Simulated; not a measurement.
# O4F4In4, LDA: a self-consistent calculation at fixed positions

Program: an electronic-structure code (development build), plane waves with its own PAW datasets. The cell is a slab in vacuum. It was generated, and needn't be a real material.

## Input

Lengths are in Å, energies in eV and positions fractional. Keys for the starting density, mixing and convergence are left out.

```yaml
crystal:
  lattice:
    - [5.523633, 0.0, 0.0]
    - [-0.976379, 5.445519, 0.0]
    - [0.0, 0.0, 20.95704241]
  atoms:
    - { symbol: O, position: [0.218049, 0.445182, 0.59440842] }
    - { symbol: O, position: [0.172548, 0.44104, 0.45804722] }
    - { symbol: O, position: [0.67804, 0.444485, 0.580339] }
    - { symbol: O, position: [0.177038, 0.912074, 0.46944114] }
    - { symbol: F, position: [0.676943, 0.697799, 0.46130594] }
    - { symbol: F, position: [0.441374, 0.938786, 0.58983547] }
    - { symbol: F, position: [0.918234, 0.955965, 0.59057311] }
    - { symbol: F, position: [0.672918, 0.175552, 0.46795261] }
    - { symbol: In, position: [0.994396, 0.658555, 0.53017314] }
    - { symbol: In, position: [0.384737, 0.232788, 0.5203042] }
    - { symbol: In, position: [0.368483, 0.726576, 0.40803314] }
    - { symbol: In, position: [0.969908, 0.135268, 0.40559158] }
kpoints:
  mp_grid: { grid: [4, 4, 1], shift: [0.0, 0.0, 0.0] }
magnetization:
  spin_polarized: false
scf:
  occupations: { method: gaussian, width: 0.0158 }
  lower_state_search: "off"
hamiltonian:
  pseudopotentials: { kind: paw }
  xc: lda
efield:
  axis: 3
  dipole_correction: true
basis:
  ecutwfc: 420
```

## Result

- Free energy: -27214.1757 eV per cell, -2267.8480 eV per atom (its zero depends on the PAW datasets)
- Energy extrapolated to zero smearing: -27214.1735 eV per cell
- Valence electrons: 104
- k-points at the start of the run: 10
- Spin: not polarised

Electrons near each atom are the smooth valence density's integral over a sphere (radii in Å: O 0.95, F 0.96, In 1.40). The spheres may overlap, only waves up to 11 Å⁻¹ are summed, and the values aren't ionic charges.

| Atom | Electrons |
|---|---|
| O 1 | 5.24 |
| O 2 | 5.66 |
| O 3 | 5.29 |
| O 4 | 5.70 |
| F 5 | 6.67 |
| F 6 | 6.49 |
| F 7 | 6.51 |
| F 8 | 6.71 |
| In 9 | 11.52 |
| In 10 | 11.57 |
| In 11 | 11.65 |
| In 12 | 11.41 |

Long-wave Fourier components of the smooth valence density, as its integral over the cell times exp(-iG·r), in electrons:

| h k l | d, Å | Re | Im |
|---|---|---|---|
| 0 0 1 | 20.957 | -93.7 | -1.96 |
| 0 0 2 | 10.479 | 66.6 | 2.95 |
| 0 0 3 | 6.986 | -32.5 | -2.98 |
| 0 1 0 | 5.446 | 3.47 | 2.71 |
| 1 0 0 | 5.437 | 3.22 | -10.1 |
| 0 1 1 | 5.271 | -1.29 | -4.45 |
| 0 1 -1 | 5.271 | -3.19 | 0.22 |
| 1 0 1 | 5.263 | -4.43 | 7.32 |
| 1 0 -1 | 5.263 | -0.79 | 10.4 |
| 0 0 4 | 5.239 | 2.20 | 2.91 |
| 0 1 2 | 4.832 | -2.47 | 4.38 |
| 0 1 -2 | 4.832 | 0.81 | -3.32 |
| 1 0 2 | 4.826 | 3.90 | -3.56 |
| 1 0 -2 | 4.826 | -1.76 | -7.96 |

This state isn't known to be the ground state.
